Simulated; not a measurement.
# CsNbO3, PBE0: a self-consistent calculation at fixed positions

Program: an electronic-structure code (development build), plane waves with its own PAW datasets. The cell is a crystal's, with a point defect. It was generated, and needn't be a real material.

## Input

Lengths are in Å, energies in eV and positions fractional. Keys for the starting density, mixing and convergence are left out.

```yaml
crystal:
  lattice:
    - [-4.007905, -0.019635, 0.00516]
    - [-0.018111, -2.941861, 2.986759]
    - [0.01053, 2.96155, 3.006309]
  atoms:
    - { symbol: Cs, position: [0.985104, 0.996734, 0.039995] }
    - { symbol: Nb, position: [0.539178, 0.501938, 0.513398], spin: 1.0 }
    - { symbol: O, position: [0.012475, 0.47719, 0.435415] }
    - { symbol: O, position: [0.499105, 0.962156, 0.482597] }
    - { symbol: O, position: [0.513629, 0.455577, 0.95001] }
kpoints:
  mp_grid: { grid: [3, 3, 3], shift: [0, 0, 0] }
magnetization:
  spin_polarized: true
scf:
  occupations: { method: fermi_dirac }
hamiltonian:
  pseudopotentials: { kind: paw }
  xc: pbe0
basis:
  ecutwfc: 420
```

## Result

The hybrid ran on the mesh above. Its free energy and density were then corrected to a 5×4×4 mesh, by adding the change that a PBE run showed between the two meshes.

- Free energy: -11934.1156 eV per cell, -2386.8231 eV per atom (its zero depends on the PAW datasets)
- Valence electrons: 40
- k-points at the start of the run: 14
- Spin: collinear, with every site's spin moment under 0.01 μB

Electrons near each atom are the smooth valence density's integral over a sphere (radii in Å: Cs 1.40, Nb 1.40, O 0.95). The spheres may overlap, only waves up to 11 Å⁻¹ are summed, and the values aren't ionic charges.

| Atom | Electrons |
|---|---|
| Cs 1 | 6.86 |
| Nb 2 | 11.77 |
| O 3 | 5.78 |
| O 4 | 5.74 |
| O 5 | 5.76 |

Long-wave Fourier components of the smooth valence density, as its integral over the cell times exp(-iG·r), in electrons:

| h k l | d, Å | Re | Im |
|---|---|---|---|
| 0 0 1 | 4.220 | -8.86 | -1.47 |
| 0 1 0 | 4.192 | -8.77 | -0.69 |
| 1 0 0 | 4.008 | -8.55 | 2.52 |
| 0 1 1 | 2.997 | 5.32 | -3.11 |
| 0 1 -1 | 2.952 | 4.61 | -0.33 |
| 1 0 -1 | 2.913 | 5.30 | 3.29 |
| 1 1 0 | 2.909 | 4.51 | -1.88 |
| 1 0 1 | 2.898 | 4.63 | -4.49 |
| 1 -1 0 | 2.884 | 4.35 | -0.82 |
| 1 1 1 | 2.403 | 7.11 | 6.44 |
| 1 -1 -1 | 2.397 | 6.13 | -4.66 |
| 1 1 -1 | 2.388 | 7.61 | 0.22 |
| 1 -1 1 | 2.366 | 7.93 | 1.34 |
| 0 0 2 | 2.110 | 12.9 | 3.98 |

This state isn't known to be the ground state.
